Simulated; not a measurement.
# Br4Zn8N4, a composed functional: a self-consistent calculation at fixed positions

Program: an electronic-structure code (development build), plane waves with its own PAW datasets. The cell is a known structure type with other elements put in, at an estimated volume, with no exact symmetry. It was generated, and needn't be a real material.

## Input

Lengths are in Å, energies in eV and positions fractional. Keys for the starting density, mixing and convergence are left out.

```yaml
crystal:
  lattice:
    - [6.34134938, -0.03470374, -0.06352124]
    - [-0.04266892, 7.66743492, -0.16544481]
    - [-0.06221454, -0.13179375, 6.17831272]
  atoms:
    - { symbol: Br, position: [0.450764, 0.391047, 0.387141] }
    - { symbol: Br, position: [0.580322, 0.628794, 0.861097] }
    - { symbol: Br, position: [0.082671, 0.876719, 0.891398] }
    - { symbol: Br, position: [0.91707, 0.091145, 0.370082] }
    - { symbol: Zn, position: [0.624163, 0.691698, 0.353286] }
    - { symbol: Zn, position: [0.354166, 0.33665, 0.832452] }
    - { symbol: Zn, position: [0.865776, 0.166978, 0.856721] }
    - { symbol: Zn, position: [0.143874, 0.815804, 0.358069] }
    - { symbol: Zn, position: [0.504488, 0.945203, 0.652065] }
    - { symbol: Zn, position: [0.517995, 0.020886, 0.176937] }
    - { symbol: Zn, position: [0.011831, 0.446123, 0.167279] }
    - { symbol: Zn, position: [0.968521, 0.548131, 0.689445] }
    - { symbol: "N", position: [0.434223, 0.873211, 0.372472] }
    - { symbol: "N", position: [0.558689, 0.135732, 0.890087] }
    - { symbol: "N", position: [0.044256, 0.379068, 0.883002] }
    - { symbol: "N", position: [0.930465, 0.629641, 0.381129] }
kpoints:
  mp_grid: { grid: [3, 3, 3], shift: [0.5, 0.5, 0.5] }
magnetization:
  spin_polarized: false
scf:
  occupations: { method: gaussian, width: 0.0225 }
  lower_state_search: "off"
hamiltonian:
  pseudopotentials: { kind: paw }
  xc:
    exchange: { pbe: { weight: 1.0, kappa: 0.72, mu: 0.2781 } }
    correlation: { pbe: { weight: 1.0, beta: 0.0398 } }
basis:
  ecutwfc: 420
```

## Result

- Free energy: -39639.5634 eV per cell, -2477.4727 eV per atom (its zero depends on the PAW datasets)
- Energy extrapolated to zero smearing: -39639.5634 eV per cell
- Valence electrons: 144
- k-points at the start of the run: 14
- Spin: not polarised

Electrons near each atom are the smooth valence density's integral over a sphere (radii in Å: Br 1.40, Zn 1.40, N 1.02). The spheres may overlap, only waves up to 11 Å⁻¹ are summed, and the values aren't ionic charges.

| Atom | Electrons |
|---|---|
| Br 1 | 6.10 |
| Br 2 | 6.09 |
| Br 3 | 6.08 |
| Br 4 | 6.12 |
| Zn 5 | 11.64 |
| Zn 6 | 11.25 |
| Zn 7 | 11.43 |
| Zn 8 | 11.60 |
| Zn 9 | 11.57 |
| Zn 10 | 11.68 |
| Zn 11 | 11.63 |
| Zn 12 | 11.53 |
| N 13 | 5.15 |
| N 14 | 4.77 |
| N 15 | 4.97 |
| N 16 | 4.82 |

Long-wave Fourier components of the smooth valence density, as its integral over the cell times exp(-iG·r), in electrons:

| h k l | d, Å | Re | Im |
|---|---|---|---|
| 0 1 0 | 7.662 | 0.94 | 4.84 |
| 1 0 0 | 6.340 | -0.97 | 3.01 |
| 0 0 1 | 6.173 | -1.10 | 0.29 |
| 1 -1 0 | 4.913 | -25.1 | 4.89 |
| 0 1 -1 | 4.911 | -20.6 | -22.7 |
| 1 1 0 | 4.857 | -24.7 | -1.66 |
| 0 1 1 | 4.709 | 17.7 | -30.8 |
| 1 0 -1 | 4.469 | 5.98 | -1.78 |
| 1 0 1 | 4.378 | 4.26 | 1.66 |
| 1 1 -1 | 3.899 | 8.06 | 7.47 |
| 1 -1 1 | 3.866 | -5.90 | 11.9 |
| 0 2 0 | 3.831 | 10.7 | 5.25 |
| 1 -1 -1 | 3.822 | 2.91 | 5.45 |
| 1 1 1 | 3.740 | -8.17 | 6.29 |

This state isn't known to be the ground state.
